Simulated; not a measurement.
# SSe, r2SCAN: a self-consistent calculation at fixed positions

Program: an electronic-structure code (development build), plane waves with its own PAW datasets. The cell is a known structure type with other elements put in, at an estimated volume. It was generated, and needn't be a real material.

## Input

Lengths are in Å, energies in eV and positions fractional. Keys for the starting density, mixing and convergence are left out.

```yaml
crystal:
  lattice:
    - [0.0, 2.7445, 2.7445]
    - [2.7445, 0.0, 2.7445]
    - [2.7445, 2.7445, 0.0]
  atoms:
    - { symbol: S, position: [0.0, 0.0, 0.0] }
    - { symbol: Se, position: [0.5, 0.5, 0.5] }
kpoints:
  mp_grid: { grid: [6, 6, 6], shift: [0.0, 0.0, 0.0] }
magnetization:
  spin_polarized: false
scf:
  occupations: { method: gaussian, width: 0.0718 }
  lower_state_search: "off"
hamiltonian:
  pseudopotentials: { kind: paw }
  xc: r2scan
basis:
  ecutwfc: 500
```

## Result

- Free energy: -6382.9943 eV per cell, -3191.4971 eV per atom (its zero depends on the PAW datasets)
- Energy extrapolated to zero smearing: -6382.9923 eV per cell
- Valence electrons: 22
- k-points at the start of the run: 16
- Spin: not polarised

Electrons near each atom are the smooth valence density's integral over a sphere (radii in Å: S 1.32, Se 1.40). The spheres may overlap, only waves up to 11 Å⁻¹ are summed, and the values aren't ionic charges.

| Atom | Electrons |
|---|---|
| S 1 | 5.03 |
| Se 2 | 14.74 |

Long-wave Fourier components of the smooth valence density, as its integral over the cell times exp(-iG·r), in electrons:

| h k l | d, Å | Re | Im |
|---|---|---|---|
| 0 0 1 | 3.169 | -8.39 | 0.00 |
| 0 1 0 | 3.169 | -8.39 | 0.00 |
| 1 0 0 | 3.169 | -8.39 | 0.00 |
| 1 1 1 | 3.169 | -8.39 | 0.00 |
| 0 1 1 | 2.744 | 12.3 | 0.00 |
| 1 0 1 | 2.744 | 12.3 | 0.00 |
| 1 1 0 | 2.744 | 12.3 | 0.00 |
| 0 1 -1 | 1.941 | 8.18 | 0.00 |
| 1 0 -1 | 1.941 | 8.18 | 0.00 |
| 1 1 2 | 1.941 | 8.18 | 0.00 |
| 1 2 1 | 1.941 | 8.18 | 0.00 |
| 1 -1 0 | 1.941 | 8.18 | 0.00 |
| 2 1 1 | 1.941 | 8.18 | 0.00 |
| 0 1 2 | 1.655 | -6.17 | 0.00 |

This state isn't known to be the ground state.
